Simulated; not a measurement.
# InNSc3, r2SCAN: a self-consistent calculation at fixed positions

Program: an electronic-structure code (development build), plane waves with its own PAW datasets. The cell is strained, with displaced atoms. It was generated, and needn't be a real material.

## Input

Lengths are in Å, energies in eV and positions fractional. Keys for the starting density, mixing and convergence are left out.

```yaml
crystal:
  lattice:
    - [4.481435, 0.148923, -0.029609]
    - [0.148923, 4.539051, 0.10619]
    - [-0.029609, 0.10619, 4.440294]
  atoms:
    - { symbol: In, position: [0.007826, 0.019225, 0.985203] }
    - { symbol: "N", position: [0.496377, 0.504617, 0.50896] }
    - { symbol: Sc, position: [0.487101, 0.506159, 0.008082] }
    - { symbol: Sc, position: [0.986154, 0.508484, 0.488267] }
    - { symbol: Sc, position: [0.498476, 0.979211, 0.503715] }
kpoints:
  mp_grid: { grid: [4, 4, 4], shift: [0.0, 0.0, 0.5] }
magnetization:
  spin_polarized: false
scf:
  occupations: { method: fermi_dirac }
  lower_state_search: "off"
hamiltonian:
  pseudopotentials: { kind: paw }
  xc: r2scan
basis:
  ecutwfc: 500
```

## Result

- Free energy: -12424.5152 eV per cell, -2484.9030 eV per atom (its zero depends on the PAW datasets)
- Energy extrapolated to zero smearing: -12424.4778 eV per cell
- Valence electrons: 51
- k-points at the start of the run: 32
- Spin: not polarised

Electrons near each atom are the smooth valence density's integral over a sphere (radii in Å: In 1.40, N 1.02, Sc 1.40). The spheres may overlap, only waves up to 11 Å⁻¹ are summed, and the values aren't ionic charges.

| Atom | Electrons |
|---|---|
| In 1 | 11.67 |
| N 2 | 4.94 |
| Sc 3 | 9.67 |
| Sc 4 | 9.65 |
| Sc 5 | 9.65 |

Long-wave Fourier components of the smooth valence density, as the integral over the cell of the density times exp(-iG·r), in electrons:

| h k l | d, Å | Re | Im |
|---|---|---|---|
| 0 1 0 | 4.528 | -2.64 | 0.77 |
| 1 0 0 | 4.474 | -2.52 | -0.62 |
| 0 0 1 | 4.436 | -2.52 | 0.33 |
| 1 1 0 | 3.294 | 5.14 | -2.33 |
| 0 1 1 | 3.248 | 5.17 | -0.54 |
| 1 0 -1 | 3.175 | 4.98 | -1.59 |
| 1 0 1 | 3.126 | 5.02 | -1.10 |
| 0 1 -1 | 3.095 | 4.74 | -3.45 |
| 1 -1 0 | 3.082 | 4.92 | 1.39 |
| 1 1 1 | 2.675 | 20.5 | 0.92 |
| 1 1 -1 | 2.615 | 19.8 | -0.65 |
| 1 -1 -1 | 2.584 | 19.8 | 0.28 |
| 1 -1 1 | 2.481 | 18.8 | 1.74 |
| 0 2 0 | 2.264 | 22.1 | -1.14 |

This state isn't known to be the ground state.
